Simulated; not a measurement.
# PtNi, PBE with spin-orbit coupling: a self-consistent calculation at fixed positions

Program: an electronic-structure code (development build), plane waves with its own PAW datasets. The cell is a known structure type with other elements put in, at an estimated volume. It was generated, and needn't be a real material.

## Input

Lengths are in Å, energies in eV and positions fractional. Keys for the starting density, mixing and convergence are left out.

```yaml
crystal:
  lattice:
    - [2.670226, 0.0, 0.0]
    - [0.0, 2.670226, 0.0]
    - [0.0, 0.0, 3.776056]
  atoms:
    - { symbol: Pt, position: [0.0, 0.0, 0.0] }
    - { symbol: Ni, position: [0.5, 0.5, 0.5] }
kpoints:
  mp_grid: { grid: [7, 7, 5], shift: [0.0, 0.0, 0.5] }
magnetization:
  noncollinear: true
  spin_orbit: true
scf:
  occupations: { method: fermi_dirac }
hamiltonian:
  pseudopotentials: { kind: paw_fr }
  xc: pbe
basis:
  ecutwfc: 420
```

## Result

- Free energy: -18397.8758 eV per cell, -9198.9379 eV per atom (its zero depends on the PAW datasets)
- Energy extrapolated to zero smearing: -18397.8124 eV per cell
- Valence electrons: 36
- k-points at the start of the run: 30
- Spin: spinor wavefunctions, with every site's spin moment under 0.01 μB

Electrons near each atom are the smooth valence density's integral over a sphere (radii in Å: Pt 1.40, Ni 1.38). The spheres may overlap, only waves up to 11 Å⁻¹ are summed, and the values aren't ionic charges.

| Atom | Electrons |
|---|---|
| Pt 1 | 17.14 |
| Ni 2 | 17.73 |

Long-wave Fourier components of the smooth valence density, as its integral over the cell times exp(-iG·r), in electrons:

| h k l | d, Å | Re | Im |
|---|---|---|---|
| 0 0 1 | 3.776 | -2.04 | 0.00 |
| 0 1 0 | 2.670 | -3.19 | 0.00 |
| 1 0 0 | 2.670 | -3.19 | 0.00 |
| 0 1 1 | 2.180 | 18.5 | 0.00 |
| 0 1 -1 | 2.180 | 18.5 | 0.00 |
| 1 0 1 | 2.180 | 18.5 | 0.00 |
| 1 0 -1 | 2.180 | 18.5 | 0.00 |
| 1 1 0 | 1.888 | 15.7 | 0.00 |
| 1 -1 0 | 1.888 | 15.7 | 0.00 |
| 0 0 2 | 1.888 | 15.6 | 0.00 |
| 1 1 1 | 1.689 | -4.43 | 0.00 |
| 1 1 -1 | 1.689 | -4.43 | 0.00 |
| 1 -1 1 | 1.689 | -4.43 | 0.00 |
| 1 -1 -1 | 1.689 | -4.43 | 0.00 |

A later search on this cell and these settings reached a state 5.7 meV per atom lower, so the state above isn't the ground state.
